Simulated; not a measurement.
# O4PbBa2, a composed functional: a self-consistent calculation at fixed positions

Program: an electronic-structure code (development build), plane waves with its own PAW datasets. The cell is strained, with displaced atoms. It was generated, and needn't be a real material.

## Input

Lengths are in Å, energies in eV and positions fractional. Keys for the starting density, mixing and convergence are left out.

```yaml
crystal:
  lattice:
    - [-0.020725, 4.299815, -0.010194]
    - [4.265297, -0.020725, -0.00669]
    - [2.132585, 2.155238, -6.429424]
  atoms:
    - { symbol: O, position: [0.608233, 0.078968, 0.993493] }
    - { symbol: O, position: [0.922125, 0.52603, 0.99986] }
    - { symbol: Pb, position: [0.952229, 0.00325, 0.042757] }
    - { symbol: Ba, position: [0.350764, 0.379345, 0.293093] }
    - { symbol: Ba, position: [0.656531, 0.603335, 0.705733] }
    - { symbol: O, position: [0.229923, 0.091067, 0.663953] }
    - { symbol: O, position: [0.82056, 0.890573, 0.324835] }
kpoints:
  mp_grid: { grid: [5, 5, 3], shift: [0.5, 0.5, 0.5] }
magnetization:
  spin_polarized: false
scf:
  occupations: { method: fermi_dirac }
  lower_state_search: "off"
hamiltonian:
  pseudopotentials: { kind: paw }
  xc: { exchange: r2scan, correlation: pbesol }
basis:
  ecutwfc: 500
```

## Result

- Free energy: -26163.4041 eV per cell, -3737.6292 eV per atom (its zero depends on the PAW datasets)
- Energy extrapolated to zero smearing: -26163.4041 eV per cell
- Valence electrons: 58
- k-points at the start of the run: 38
- Spin: not polarised

Electrons near each atom are the smooth valence density's integral over a sphere (radii in Å: O 0.95, Pb 1.40, Ba 1.40). The spheres may overlap, only waves up to 11 Å⁻¹ are summed, and the values aren't ionic charges.

| Atom | Electrons |
|---|---|
| O 1 | 6.11 |
| O 2 | 5.75 |
| Pb 3 | 13.58 |
| Ba 4 | 7.44 |
| Ba 5 | 7.42 |
| O 6 | 5.60 |
| O 7 | 5.86 |

Long-wave Fourier components of the smooth valence density, as the integral over the cell of the density times exp(-iG·r), in electrons:

| h k l | d, Å | Re | Im |
|---|---|---|---|
| 0 0 1 | 6.421 | 13.2 | -2.94 |
| 1 0 1 | 4.083 | 10.6 | 5.13 |
| 1 0 0 | 4.071 | 6.43 | 8.22 |
| 0 1 1 | 4.052 | 5.46 | -4.22 |
| 0 1 0 | 4.044 | 9.44 | -1.82 |
| 0 0 2 | 3.211 | 4.64 | -4.15 |
| 1 -1 0 | 3.043 | 12.9 | -1.79 |
| 1 0 2 | 3.041 | 5.03 | 3.70 |
| 1 0 -1 | 3.026 | 4.63 | 10.8 |
| 0 1 2 | 3.026 | 4.45 | -5.73 |
| 0 1 -1 | 3.017 | 4.02 | 0.30 |
| 1 1 1 | 3.014 | 17.1 | 2.39 |
| 1 -1 1 | 2.751 | 0.14 | -1.98 |
| 1 -1 -1 | 2.748 | -12.7 | 4.25 |

This state isn't known to be the ground state.
